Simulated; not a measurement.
# Se2Ti, PBE0: a self-consistent calculation at fixed positions

Program: an electronic-structure code (development build), plane waves with its own PAW datasets. The cell is a known structure type with other elements put in, then strained and with its atoms displaced. It was generated, and needn't be a real material.

## Input

Lengths are in Å, energies in eV and positions fractional. Keys for the starting density, mixing and convergence are left out.

```yaml
crystal:
  lattice:
    - [3.332795, -0.025099, 0.086426]
    - [1.688234, -3.018952, 0.076053]
    - [-0.385059, 0.168175, -15.345273]
  atoms:
    - { symbol: Se, position: [0.245085, 0.486611, 0.615968] }
    - { symbol: Se, position: [0.262066, 0.501797, 0.386985] }
    - { symbol: Ti, position: [0.92607, 0.199051, 0.494171], spin: 1.0 }
kpoints:
  mp_grid: { grid: [4, 4, 1], shift: [0, 0, 0] }
magnetization:
  spin_polarized: true
scf:
  occupations: { method: fermi_dirac }
hamiltonian:
  pseudopotentials: { kind: paw }
  xc: pbe0
basis:
  ecutwfc: 420
```

## Result

The hybrid ran on the mesh above. Its free energy and density were then corrected to a 6×6×2 mesh, by adding the change that a PBE run showed between the two meshes.

- Free energy: -13443.0441 eV per cell, -4481.0147 eV per atom (its zero depends on the PAW datasets)
- Valence electrons: 44
- k-points at the start of the run: 10
- Spin: collinear
- Total spin moment of the cell: about 0.0 μB

Electrons near each atom are the smooth valence density's integral over a sphere (radii in Å: Se 1.40, Ti 1.40). The spheres may overlap, only waves up to 11 Å⁻¹ are summed, and the values aren't ionic charges. The spin moments are the program's own, from other spheres that don't overlap.

| Atom | Electrons | Spin moment, μB |
|---|---|---|
| Se 1 | 14.93 | -0.02 |
| Se 2 | 15.08 | -0.01 |
| Ti 3 | 10.84 | 0.01 |

Long-wave Fourier components of the smooth valence density, as its integral over the cell times exp(-iG·r), in electrons:

| h k l | d, Å | Re | Im |
|---|---|---|---|
| 0 0 1 | 15.328 | -35.3 | -0.20 |
| 0 0 2 | 7.664 | 14.7 | 0.71 |
| 0 0 3 | 5.109 | 5.62 | -1.48 |
| 0 0 4 | 3.832 | -15.6 | 2.12 |
| 0 0 5 | 3.066 | 12.8 | -2.23 |
| 0 1 0 | 3.006 | -19.6 | -7.69 |
| 0 1 -1 | 2.961 | 13.6 | 7.59 |
| 0 1 1 | 2.938 | 14.4 | 7.15 |
| 1 1 0 | 2.930 | 4.71 | 16.3 |
| 1 1 -1 | 2.907 | -4.48 | -9.42 |
| 1 0 0 | 2.895 | 5.81 | -18.1 |
| 1 0 -1 | 2.863 | -6.13 | 12.3 |
| 1 1 1 | 2.849 | -4.95 | -12.5 |
| 1 0 1 | 2.828 | -5.52 | 13.2 |

This state isn't known to be the ground state.
